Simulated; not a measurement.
# Sr2Se2Cu2N2, r2SCAN with spin-orbit coupling: a self-consistent calculation at fixed positions

Program: an electronic-structure code (development build), plane waves with its own PAW datasets. The cell is a known structure type with other elements put in, at an estimated volume. It was generated, and needn't be a real material.

## Input

Lengths are in Å, energies in eV and positions fractional. Keys for the starting density, mixing and convergence are left out.

```yaml
crystal:
  lattice:
    - [3.967229, 0.0, 0.0]
    - [0.0, 3.967229, 0.0]
    - [0.0, 0.0, 8.683578]
  atoms:
    - { symbol: Sr, position: [0.25, 0.25, 0.1677] }
    - { symbol: Sr, position: [0.75, 0.75, 0.8323] }
    - { symbol: Se, position: [0.25, 0.25, 0.6648] }
    - { symbol: Se, position: [0.75, 0.75, 0.3352] }
    - { symbol: Cu, position: [0.25, 0.75, 0.0] }
    - { symbol: Cu, position: [0.75, 0.25, 0.0] }
    - { symbol: "N", position: [0.25, 0.75, 0.5] }
    - { symbol: "N", position: [0.75, 0.25, 0.5] }
kpoints:
  mp_grid: { grid: [5, 5, 2], shift: [0.5, 0.5, 0.0] }
magnetization:
  noncollinear: true
  spin_orbit: true
scf:
  occupations: { method: fermi_dirac }
hamiltonian:
  pseudopotentials: { kind: paw_fr }
  xc: r2scan
basis:
  ecutwfc: 500
```

## Result

- Free energy: -32067.3512 eV per cell, -4008.4189 eV per atom (its zero depends on the PAW datasets)
- Energy extrapolated to zero smearing: -32067.2301 eV per cell
- Valence electrons: 100
- k-points at the start of the run: 12
- Spin: spinor wavefunctions, with every site's spin moment under 0.01 μB

Electrons near each atom are the smooth valence density's integral over a sphere (radii in Å: Sr 1.40, Se 1.40, Cu 1.40, N 1.02). The spheres may overlap, only waves up to 11 Å⁻¹ are summed, and the values aren't ionic charges.

| Atom | Electrons |
|---|---|
| Sr 1 | 8.50 |
| Sr 2 | 8.50 |
| Se 3 | 14.78 |
| Se 4 | 14.78 |
| Cu 5 | 18.86 |
| Cu 6 | 18.86 |
| N 7 | 4.31 |
| N 8 | 4.31 |

Long-wave Fourier components of the smooth valence density, as its integral over the cell times exp(-iG·r), in electrons:

| h k l | d, Å | Re | Im |
|---|---|---|---|
| 0 0 1 | 8.684 | 20.5 | 0.00 |
| 0 0 2 | 4.342 | 22.3 | 0.00 |
| 0 1 1 | 3.608 | 10.9 | 0.00 |
| 0 1 -1 | 3.608 | -10.9 | 0.00 |
| 1 0 1 | 3.608 | 10.9 | 0.00 |
| 1 0 -1 | 3.608 | -10.9 | 0.00 |
| 0 1 2 | 2.929 | -26.4 | 0.00 |
| 0 1 -2 | 2.929 | 26.4 | 0.00 |
| 1 0 2 | 2.929 | -26.4 | 0.00 |
| 1 0 -2 | 2.929 | 26.4 | 0.00 |
| 0 0 3 | 2.894 | 34.7 | 0.00 |
| 1 1 0 | 2.805 | 5.29 | 0.00 |
| 1 -1 0 | 2.805 | -5.29 | 0.00 |
| 1 1 1 | 2.669 | 27.8 | 0.00 |

A later search on this cell and these settings reached a state 84 meV per atom lower, so the state above isn't the ground state.
